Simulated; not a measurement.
# Se8Ho4Cu2K2, PBE: a self-consistent calculation at fixed positions

Program: an electronic-structure code (development build), plane waves with its own PAW datasets. The cell matches entry 1532426 of the Crystallography Open Database, at 1.036 times its volume per atom.

## Input

Lengths are in Å, energies in eV and positions fractional. Keys for the starting density, mixing and convergence are left out.

```yaml
crystal:
  lattice:
    - [4.138066, 0.0, 0.0]
    - [2.069033, -6.99576, 0.0]
    - [0.0, 0.0, -14.40128]
  atoms:
    - { symbol: Se, position: [0.4365, 0.127, 0.75] }
    - { symbol: Se, position: [0.5635, 0.873, 0.25] }
    - { symbol: Se, position: [0.0, 0.0, 0.0] }
    - { symbol: Se, position: [0.0, 0.0, 0.5] }
    - { symbol: Se, position: [0.734, 0.532, 0.8887] }
    - { symbol: Se, position: [0.266, 0.468, 0.3887] }
    - { symbol: Se, position: [0.266, 0.468, 0.1113] }
    - { symbol: Se, position: [0.734, 0.532, 0.6113] }
    - { symbol: Ho, position: [0.63424, 0.73152, 0.06436] }
    - { symbol: Ho, position: [0.36576, 0.26848, 0.56436] }
    - { symbol: Ho, position: [0.36576, 0.26848, 0.93564] }
    - { symbol: Ho, position: [0.63424, 0.73152, 0.43564] }
    - { symbol: Cu, position: [0.8397, 0.3206, 0.75] }
    - { symbol: Cu, position: [0.1603, 0.6794, 0.25] }
    - { symbol: K, position: [0.1129, 0.7742, 0.75] }
    - { symbol: K, position: [0.8871, 0.2258, 0.25] }
kpoints:
  mp_grid: { grid: [5, 3, 2], shift: [0.0, 0.0, 0.5] }
magnetization:
  spin_polarized: false
scf:
  occupations: { method: fermi_dirac }
  lower_state_search: "off"
hamiltonian:
  pseudopotentials: { kind: paw }
  xc: pbe
basis:
  ecutwfc: 420
```

## Result

- Free energy: -105368.9755 eV per cell, -6585.5610 eV per atom (its zero depends on the PAW datasets)
- Energy extrapolated to zero smearing: -105367.5820 eV per cell
- Valence electrons: 268
- k-points at the start of the run: 8
- Spin: not polarised

Electrons near each atom are the smooth valence density's integral over a sphere (radii in Å: Se 1.40, Ho 1.40, Cu 1.40, K 1.40). The spheres may overlap, only waves up to 11 Å⁻¹ are summed, and the values aren't ionic charges.

| Atom | Electrons |
|---|---|
| Se 1 | 15.11 |
| Se 2 | 15.11 |
| Se 3 | 15.03 |
| Se 4 | 15.03 |
| Se 5 | 15.11 |
| Se 6 | 15.11 |
| Se 7 | 15.11 |
| Se 8 | 15.11 |
| Ho 9 | 18.87 |
| Ho 10 | 18.87 |
| Ho 11 | 18.87 |
| Ho 12 | 18.87 |
| Cu 13 | 18.51 |
| Cu 14 | 18.51 |
| K 15 | 7.85 |
| K 16 | 7.85 |

Long-wave Fourier components of the smooth valence density, as its integral over the cell times exp(-iG·r), in electrons:

| h k l | d, Å | Re | Im |
|---|---|---|---|
| 0 0 2 | 7.201 | 11.1 | 0.00 |
| 0 1 0 | 6.996 | -29.5 | 0.00 |
| 0 1 1 | 6.293 | 59.2 | 0.00 |
| 0 1 -1 | 6.293 | -59.2 | 0.00 |
| 0 1 2 | 5.018 | 6.05 | 0.00 |
| 0 1 -2 | 5.018 | 6.05 | 0.00 |
| 1 0 0 | 3.968 | -18.5 | 0.00 |
| 1 1 0 | 3.968 | -18.5 | 0.00 |
| 0 1 3 | 3.958 | 15.1 | 0.00 |
| 0 1 -3 | 3.958 | -15.1 | 0.00 |
| 1 0 1 | 3.826 | -23.0 | 0.00 |
| 1 0 -1 | 3.826 | 23.0 | 0.00 |
| 1 1 1 | 3.826 | 23.0 | 0.00 |
| 1 1 -1 | 3.826 | -23.0 | 0.00 |

This state isn't known to be the ground state.
